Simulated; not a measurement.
# IrPd, BLYP: a self-consistent calculation at fixed positions

Program: an electronic-structure code (development build), plane waves with its own PAW datasets. The cell is a known structure type with other elements put in, then strained and with its atoms displaced. It was generated, and needn't be a real material.

## Input

Lengths are in Å, energies in eV and positions fractional. Keys for the starting density, mixing and convergence are left out.

```yaml
crystal:
  lattice:
    - [2.922473, -0.003881, 0.014818]
    - [-0.003881, 3.001373, -0.001214]
    - [0.014818, -0.001214, 2.937102]
  atoms:
    - { symbol: Ir, position: [0.012846, 0.995789, 0.005378] }
    - { symbol: Pd, position: [0.502444, 0.528339, 0.510325] }
kpoints:
  mp_grid: { grid: [6, 6, 6], shift: [0.5, 0.5, 0.5] }
magnetization:
  spin_polarized: false
scf:
  occupations: { method: fermi_dirac, width: 0.0441 }
  lower_state_search: "off"
hamiltonian:
  pseudopotentials: { kind: paw }
  xc: blyp
basis:
  ecutwfc: 420
```

## Result

- Free energy: -18946.3568 eV per cell, -9473.1784 eV per atom (its zero depends on the PAW datasets)
- Energy extrapolated to zero smearing: -18946.3504 eV per cell
- Valence electrons: 35
- k-points at the start of the run: 108
- Spin: not polarised

Electrons near each atom are the smooth valence density's integral over a sphere (radii in Å: Ir 1.40, Pd 1.40). The spheres may overlap, only waves up to 11 Å⁻¹ are summed, and the values aren't ionic charges.

| Atom | Electrons |
|---|---|
| Ir 1 | 16.34 |
| Pd 2 | 18.03 |

Long-wave Fourier components of the smooth valence density, as its integral over the cell times exp(-iG·r), in electrons:

| h k l | d, Å | Re | Im |
|---|---|---|---|
| 0 1 0 | 3.001 | -1.52 | 2.33 |
| 0 0 1 | 2.937 | -1.68 | 0.41 |
| 1 0 0 | 2.922 | -1.73 | -0.61 |
| 0 1 -1 | 2.100 | 14.1 | -0.52 |
| 0 1 1 | 2.098 | 13.9 | -1.95 |
| 1 -1 0 | 2.096 | 14.0 | 0.62 |
| 1 1 0 | 2.091 | 13.9 | -1.85 |
| 1 0 1 | 2.082 | 13.9 | -1.33 |
| 1 0 -1 | 2.061 | 13.7 | 0.10 |
| 1 -1 1 | 1.713 | -1.55 | -1.13 |
| 1 1 1 | 1.709 | -1.36 | 1.08 |
| 1 -1 -1 | 1.700 | -1.39 | -1.55 |
| 1 1 -1 | 1.698 | -1.48 | 0.63 |
| 0 2 0 | 1.501 | 6.88 | -1.33 |

This state isn't known to be the ground state.
